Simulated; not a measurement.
# TmMg, r2SCAN: a self-consistent calculation at fixed positions

Program: an electronic-structure code (development build), plane waves with its own PAW datasets. The cell matches entry 1523863 of the Crystallography Open Database, at 1.029 times its volume per atom.

## Input

Lengths are in Å, energies in eV and positions fractional. Keys for the starting density, mixing and convergence are left out.

```yaml
crystal:
  lattice:
    - [3.77989232, 0.0, 0.0]
    - [0.0, 3.77989232, 0.0]
    - [0.0, 0.0, 3.77989232]
  atoms:
    - { symbol: Tm, position: [0.5, 0.5, 0.5] }
    - { symbol: Mg, position: [0.0, 0.0, 0.0] }
kpoints:
  mp_grid: { grid: [5, 5, 5], shift: [0.5, 0.5, 0.5] }
magnetization:
  spin_polarized: false
scf:
  occupations: { method: fermi_dirac }
hamiltonian:
  pseudopotentials: { kind: paw }
  xc: r2scan
basis:
  ecutwfc: 500
```

## Result

- Free energy: -14848.5616 eV per cell, -7424.2808 eV per atom (its zero depends on the PAW datasets)
- Energy extrapolated to zero smearing: -14848.4088 eV per cell
- Valence electrons: 33
- k-points at the start of the run: 63 (the crystal's symmetry wasn't imposed)
- Spin: not polarised

Electrons near each atom are the smooth valence density's integral over a sphere (radii in Å: Tm 1.40, Mg 1.40). The spheres may overlap, only waves up to 11 Å⁻¹ are summed, and the values aren't ionic charges.

| Atom | Electrons |
|---|---|
| Tm 1 | 20.83 |
| Mg 2 | 8.95 |

Long-wave Fourier components of the smooth valence density, as its integral over the cell times exp(-iG·r), in electrons:

| h k l | d, Å | Re | Im |
|---|---|---|---|
| 0 0 1 | 3.780 | -9.82 | 0.00 |
| 0 1 0 | 3.780 | -9.82 | 0.00 |
| 1 0 0 | 3.780 | -9.82 | 0.00 |
| 0 1 1 | 2.673 | 21.4 | 0.00 |
| 0 1 -1 | 2.673 | 21.4 | 0.00 |
| 1 0 1 | 2.673 | 21.4 | 0.00 |
| 1 0 -1 | 2.673 | 21.4 | 0.00 |
| 1 1 0 | 2.673 | 21.4 | 0.00 |
| 1 -1 0 | 2.673 | 21.4 | 0.00 |
| 1 1 1 | 2.182 | -6.73 | 0.00 |
| 1 1 -1 | 2.182 | -6.73 | 0.00 |
| 1 -1 1 | 2.182 | -6.73 | 0.00 |
| 1 -1 -1 | 2.182 | -6.73 | 0.00 |
| 0 0 2 | 1.890 | 16.6 | 0.00 |

This state isn't known to be the ground state.
